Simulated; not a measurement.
# C2Rb2Pt, PBE0 with spin-orbit coupling: a self-consistent calculation at fixed positions

Program: an electronic-structure code (development build), plane waves with its own PAW datasets. The cell is a known structure type with other elements put in, at an estimated volume. It was generated, and needn't be a real material.

## Input

Lengths are in Å, energies in eV and positions fractional. Keys for the starting density, mixing and convergence are left out.

```yaml
crystal:
  lattice:
    - [5.500458, 0.0, 0.0]
    - [-2.750229, 4.763537, 0.0]
    - [0.0, 0.0, 5.108985]
  atoms:
    - { symbol: C, position: [0.0, 0.0, 0.3795] }
    - { symbol: C, position: [0.0, 0.0, 0.6205] }
    - { symbol: Rb, position: [0.3333, 0.6667, 0.2683] }
    - { symbol: Rb, position: [0.6667, 0.3333, 0.7317] }
    - { symbol: Pt, position: [0.0, 0.0, 0.0] }
kpoints:
  mp_grid: { grid: [2, 2, 2], shift: [0, 0, 0] }
magnetization:
  noncollinear: true
  spin_orbit: true
scf:
  occupations: { method: fermi_dirac }
hamiltonian:
  pseudopotentials: { kind: paw_fr }
  xc: pbe0
basis:
  ecutwfc: 420
```

## Result

The hybrid ran on the mesh above. Its free energy and density were then corrected to a 4×4×4 mesh, by adding the change that a PBE run showed between the two meshes.

- Free energy: -19574.1506 eV per cell, -3914.8301 eV per atom (its zero depends on the PAW datasets)
- Valence electrons: 44
- k-points at the start of the run: 6
- Spin: spinor wavefunctions, with every site's spin moment under 0.01 μB

Electrons near each atom are the smooth valence density's integral over a sphere (radii in Å: C 1.06, Rb 1.40, Pt 1.40). The spheres may overlap, only waves up to 11 Å⁻¹ are summed, and the values aren't ionic charges.

| Atom | Electrons |
|---|---|
| C 1 | 4.46 |
| C 2 | 4.46 |
| Rb 3 | 7.47 |
| Rb 4 | 7.47 |
| Pt 5 | 17.41 |

Long-wave Fourier components of the smooth valence density, as its integral over the cell times exp(-iG·r), in electrons:

| h k l | d, Å | Re | Im |
|---|---|---|---|
| 0 0 1 | 5.109 | 8.70 | 0.00 |
| 1 0 0 | 4.763 | 15.1 | 0.00 |
| 0 1 0 | 4.763 | 15.1 | 0.00 |
| 1 -1 0 | 4.763 | 15.1 | 0.00 |
| 1 0 1 | 3.484 | 0.38 | 0.00 |
| 1 0 -1 | 3.484 | 17.5 | 0.00 |
| 0 1 1 | 3.484 | 17.5 | 0.00 |
| 0 1 -1 | 3.484 | 0.38 | 0.00 |
| 1 -1 1 | 3.484 | 17.5 | 0.00 |
| 1 -1 -1 | 3.484 | 0.38 | 0.00 |
| 1 1 0 | 2.750 | 21.4 | 0.00 |
| 1 -2 0 | 2.750 | 21.4 | 0.00 |
| 2 -1 0 | 2.750 | 21.4 | 0.00 |
| 0 0 2 | 2.554 | 3.13 | 0.00 |

This state isn't known to be the ground state.
